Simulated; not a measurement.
# Pb2Cd6, a composed functional: a self-consistent calculation at fixed positions

Program: an electronic-structure code (development build), plane waves with its own PAW datasets. The cell is a known structure type with other elements put in, then strained and with its atoms displaced. It was generated, and needn't be a real material.

## Input

Lengths are in Å, energies in eV and positions fractional. Keys for the starting density, mixing and convergence are left out.

```yaml
crystal:
  lattice:
    - [3.736679, 0.003056, -0.037899]
    - [1.863415, -5.829065, 0.029496]
    - [0.09518, 0.075511, -9.331687]
  atoms:
    - { symbol: Pb, position: [0.738757, 0.507868, 0.745018] }
    - { symbol: Pb, position: [0.264697, 0.490026, 0.241955] }
    - { symbol: Cd, position: [0.414917, 0.132886, 0.745459] }
    - { symbol: Cd, position: [0.578614, 0.845415, 0.246249] }
    - { symbol: Cd, position: [0.126008, 0.733952, 0.947228] }
    - { symbol: Cd, position: [0.83986, 0.261561, 0.440696] }
    - { symbol: Cd, position: [0.860711, 0.257455, 0.061085] }
    - { symbol: Cd, position: [0.147386, 0.723945, 0.551735] }
kpoints:
  mp_grid: { grid: [5, 3, 2], shift: [0.0, 0.5, 0.5] }
magnetization:
  spin_polarized: false
scf:
  occupations: { method: methfessel_paxton, width: 0.1613 }
  lower_state_search: "off"
hamiltonian:
  pseudopotentials: { kind: paw }
  xc:
    exchange: { pbe: { weight: 1.0, kappa: 0.692, mu: 0.2181 } }
    correlation: pbe
basis:
  ecutwfc: 420
```

## Result

- Free energy: -73301.4128 eV per cell, -9162.6766 eV per atom (its zero depends on the PAW datasets)
- Energy extrapolated to zero smearing: -73301.4102 eV per cell
- Valence electrons: 148
- k-points at the start of the run: 15
- Spin: not polarised

Electrons near each atom are the smooth valence density's integral over a sphere (radii in Å: Pb 1.40, Cd 1.40). The spheres may overlap, only waves up to 11 Å⁻¹ are summed, and the values aren't ionic charges.

| Atom | Electrons |
|---|---|
| Pb 1 | 12.17 |
| Pb 2 | 12.22 |
| Cd 3 | 18.68 |
| Cd 4 | 18.73 |
| Cd 5 | 18.69 |
| Cd 6 | 18.68 |
| Cd 7 | 18.71 |
| Cd 8 | 18.69 |

Long-wave Fourier components of the smooth valence density, as its integral over the cell times exp(-iG·r), in electrons:

| h k l | d, Å | Re | Im |
|---|---|---|---|
| 0 0 1 | 9.329 | 0.04 | -1.77 |
| 0 1 0 | 5.830 | -7.96 | 1.08 |
| 0 1 -1 | 4.981 | -0.91 | -0.32 |
| 0 1 1 | 4.908 | 3.11 | 1.88 |
| 0 0 2 | 4.665 | -3.57 | -3.55 |
| 0 1 -2 | 3.672 | -4.63 | -0.17 |
| 0 1 2 | 3.614 | -5.79 | 1.40 |
| 1 0 0 | 3.559 | 9.56 | 0.99 |
| 1 1 0 | 3.557 | 15.7 | 0.88 |
| 1 0 1 | 3.353 | 16.0 | 0.10 |
| 1 1 1 | 3.339 | -9.58 | -3.07 |
| 1 1 -1 | 3.307 | 6.41 | 3.01 |
| 1 0 -1 | 3.299 | -10.4 | -0.43 |
| 0 0 3 | 3.110 | -0.88 | -2.05 |

This state isn't known to be the ground state.
